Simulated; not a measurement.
# Gd4S3Mn, PBE: a self-consistent calculation at fixed positions

Program: an electronic-structure code (development build), plane waves with its own PAW datasets. The cell is a crystal's, with a point defect. It was generated, and needn't be a real material.

## Input

Lengths are in Å, energies in eV and positions fractional. Keys for the starting density, mixing and convergence are left out.

```yaml
crystal:
  lattice:
    - [-2.837751, -0.069741, 2.796436]
    - [2.757879, -5.799244, 2.856047]
    - [3.026633, 5.928515, 2.845835]
  atoms:
    - { symbol: Gd, position: [0.968152, 0.009883, 0.032064] }
    - { symbol: Gd, position: [0.005004, 0.507236, 0.504673] }
    - { symbol: Gd, position: [0.483251, 0.003282, 0.511535] }
    - { symbol: Gd, position: [0.480205, 0.491563, 0.018677] }
    - { symbol: S, position: [0.00782, 0.22716, 0.742342] }
    - { symbol: Mn, position: [0.021227, 0.742358, 0.245434] }
    - { symbol: S, position: [0.508218, 0.249174, 0.258161] }
    - { symbol: S, position: [0.502047, 0.760506, 0.745045] }
kpoints:
  mp_grid: { grid: [5, 3, 3], shift: [0.5, 0.0, 0.5] }
magnetization:
  spin_polarized: true
  magnetic_field: 102.93
scf:
  occupations: { method: gaussian, width: 0.0279 }
hamiltonian:
  pseudopotentials: { kind: paw }
  xc: pbe
total_charge: 2
basis:
  ecutwfc: 420
```

## Result

- Free energy: -43968.6061 eV per cell, -5496.0758 eV per atom (its zero depends on the PAW datasets)
- Energy extrapolated to zero smearing: -43968.6038 eV per cell
- Valence electrons: 103
- k-points at the start of the run: 23
- Spin: collinear
- Total spin moment of the cell: about 26.1 μB

Electrons near each atom are the smooth valence density's integral over a sphere (radii in Å: Gd 1.40, S 1.32, Mn 1.40). The spheres may overlap, only waves up to 11 Å⁻¹ are summed, and the values aren't ionic charges. The spin moments are the program's own, from other spheres that don't overlap.

| Atom | Electrons | Spin moment, μB |
|---|---|---|
| Gd 1 | 15.59 | 6.93 |
| Gd 2 | 15.55 | 6.96 |
| Gd 3 | 15.64 | 6.98 |
| Gd 4 | 15.61 | 7.00 |
| S 5 | 5.32 | -0.06 |
| Mn 6 | 14.27 | -2.93 |
| S 7 | 5.39 | -0.02 |
| S 8 | 5.31 | -0.02 |

Long-wave Fourier components of the smooth valence density, as its integral over the cell times exp(-iG·r), in electrons:

| h k l | d, Å | Re | Im |
|---|---|---|---|
| 0 0 1 | 6.773 | -0.66 | -12.1 |
| 0 1 0 | 6.578 | 0.46 | 7.38 |
| 0 1 -1 | 5.859 | -8.59 | -2.44 |
| 0 1 1 | 4.059 | 7.67 | -0.27 |
| 1 0 0 | 3.982 | 7.92 | -2.34 |
| 0 1 -2 | 3.563 | -1.36 | -6.07 |
| 1 0 -1 | 3.480 | 0.92 | 11.6 |
| 0 2 -1 | 3.478 | 0.41 | -4.16 |
| 1 1 0 | 3.418 | 0.94 | 11.4 |
| 1 -1 0 | 3.394 | -2.14 | -5.54 |
| 1 0 1 | 3.387 | -0.74 | -6.87 |
| 0 0 2 | 3.386 | 23.5 | -10.3 |
| 1 1 -1 | 3.347 | 23.6 | 9.81 |
| 0 2 0 | 3.289 | 24.5 | -3.26 |

This state isn't known to be the ground state.
